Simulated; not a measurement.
# S4GaInCdSe, PBE: a self-consistent calculation at fixed positions

Program: an electronic-structure code (development build), plane waves with its own PAW datasets. The cell is a crystal's, with a point defect. It was generated, and needn't be a real material.

## Input

Lengths are in Å, energies in eV and positions fractional. Keys for the starting density, mixing and convergence are left out.

```yaml
crystal:
  lattice:
    - [4.23377, 1.3e-05, 2.5e-05]
    - [-2.116874, 3.666545, -3.3e-05]
    - [8.1e-05, -7.7e-05, 13.761109]
  atoms:
    - { symbol: S, position: [0.955233, 0.971557, 0.352685] }
    - { symbol: S, position: [0.347639, 0.685096, 0.100557] }
    - { symbol: Ga, position: [0.4295, 0.721144, 0.280466] }
    - { symbol: In, position: [0.308804, 0.678616, 0.802629] }
    - { symbol: Cd, position: [0.019415, 0.991297, 0.550601] }
    - { symbol: S, position: [0.735029, 0.401183, 0.933493] }
    - { symbol: S, position: [0.338117, 0.700086, 0.631054] }
    - { symbol: Se, position: [0.679993, 0.309218, 0.121861] }
kpoints:
  mp_grid: { grid: [5, 5, 2], shift: [0.0, 0.0, 0.0] }
magnetization:
  spin_polarized: false
scf:
  occupations: { method: gaussian, width: 0.0978 }
  lower_state_search: "off"
hamiltonian:
  pseudopotentials: { kind: paw }
  xc: pbe
basis:
  ecutwfc: 420
```

## Result

- Free energy: -26712.0371 eV per cell, -3339.0046 eV per atom (its zero depends on the PAW datasets)
- Energy extrapolated to zero smearing: -26712.0321 eV per cell
- Valence electrons: 86
- k-points at the start of the run: 26
- Spin: not polarised

Electrons near each atom are the smooth valence density's integral over a sphere (radii in Å: S 1.32, Ga 1.40, In 1.40, Cd 1.40, Se 1.40). The spheres may overlap, only waves up to 11 Å⁻¹ are summed, and the values aren't ionic charges.

| Atom | Electrons |
|---|---|
| S 1 | 5.26 |
| S 2 | 5.28 |
| Ga 3 | 11.91 |
| In 4 | 11.33 |
| Cd 5 | 18.60 |
| S 6 | 5.04 |
| S 7 | 5.35 |
| Se 8 | 14.97 |

Long-wave Fourier components of the smooth valence density, as its integral over the cell times exp(-iG·r), in electrons:

| h k l | d, Å | Re | Im |
|---|---|---|---|
| 0 0 1 | 13.761 | -3.03 | -6.75 |
| 0 0 2 | 6.881 | -1.52 | -15.1 |
| 0 0 3 | 4.587 | -13.4 | 8.59 |
| 1 0 0 | 3.667 | -3.05 | -4.58 |
| 0 1 0 | 3.667 | 3.24 | 12.2 |
| 1 -1 0 | 3.667 | -4.42 | 7.50 |
| 1 0 1 | 3.543 | -8.09 | 20.8 |
| 0 1 -1 | 3.543 | -17.6 | -12.1 |
| 1 -1 1 | 3.543 | -25.1 | -2.53 |
| 1 0 -1 | 3.543 | -30.8 | -1.05 |
| 0 1 1 | 3.543 | -27.8 | -7.81 |
| 1 -1 -1 | 3.543 | -23.9 | -9.11 |
| 0 0 4 | 3.440 | -7.34 | -29.3 |
| 1 -1 2 | 3.236 | 4.98 | -16.1 |

This state isn't known to be the ground state.
